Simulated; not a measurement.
# Ce2N2, PBE +U: a self-consistent calculation at fixed positions

Program: an electronic-structure code (development build), plane waves with its own PAW datasets. The cell is a known structure type with other elements put in, at an estimated volume. It was generated, and needn't be a real material.

## Input

Lengths are in Å, energies in eV and positions fractional. Keys for the starting density, mixing and convergence are left out.

```yaml
crystal:
  lattice:
    - [5.09538827, 2.54769414, 2.54769414]
    - [2.54769414, 5.09538827, 2.54769414]
    - [2.54769414, 2.54769414, 5.09538827]
  atoms:
    - { symbol: Ce, position: [0.0, 0.0, 0.0], spin: 1.0 }
    - { symbol: Ce, position: [0.5, 0.5, 0.5], spin: -1.0 }
    - { symbol: "N", position: [0.25, 0.25, 0.25] }
    - { symbol: "N", position: [0.75, 0.75, 0.75] }
kpoints:
  mp_grid: { grid: [6, 6, 6], shift: [0.5, 0.5, 0.5] }
magnetization:
  spin_polarized: true
scf:
  occupations: { method: fermi_dirac, width: 0.0316 }
hamiltonian:
  pseudopotentials: { kind: paw }
  xc: pbe
  hubbard:
    projectors: all-electron-ortho-atomic
    sites: [{ species: Ce, l: f, u_eff: 5.76 }]
basis:
  ecutwfc: 420
```

## Result

- Free energy: -13922.4992 eV per cell, -3480.6248 eV per atom (its zero depends on the PAW datasets)
- Energy extrapolated to zero smearing: -13922.4980 eV per cell
- Valence electrons: 34
- k-points at the start of the run: 28
- Spin: collinear
- Total spin moment of the cell: about 0.0 μB

Electrons near each atom are the smooth valence density's integral over a sphere (radii in Å: Ce 1.40, N 1.02). The spheres may overlap, only waves up to 11 Å⁻¹ are summed, and the values aren't ionic charges. The spin moments are the program's own, from other spheres that don't overlap.

| Atom | Electrons | Spin moment, μB |
|---|---|---|
| Ce 1 | 9.46 | 0.93 |
| Ce 2 | 9.46 | -0.93 |
| N 3 | 4.82 | 0.00 |
| N 4 | 4.82 | 0.00 |

Long-wave Fourier components of the smooth valence density, as its integral over the cell times exp(-iG·r), in electrons:

| h k l | d, Å | Re | Im |
|---|---|---|---|
| 2 2 2 | 2.942 | 2.04 | 0.00 |
| 1 0 1 | 2.942 | 2.04 | 0.00 |
| 0 1 1 | 2.942 | 2.04 | 0.00 |
| 1 1 0 | 2.942 | 2.04 | 0.00 |
| 1 1 2 | 2.548 | 12.7 | 0.00 |
| 2 1 1 | 2.548 | 12.7 | 0.00 |
| 1 2 1 | 2.548 | 12.7 | 0.00 |
| 3 2 3 | 1.802 | 4.94 | 0.00 |
| 2 3 3 | 1.802 | 4.94 | 0.00 |
| 3 3 2 | 1.802 | 4.94 | 0.00 |
| 1 0 -1 | 1.802 | 4.93 | 0.00 |
| 0 1 -1 | 1.802 | 4.93 | 0.00 |
| 1 -1 0 | 1.802 | 4.93 | 0.00 |
| 3 3 4 | 1.536 | -2.19 | 0.00 |

This state isn't known to be the ground state. An open f shell has many self-consistent states, and a run often ends in a higher one.
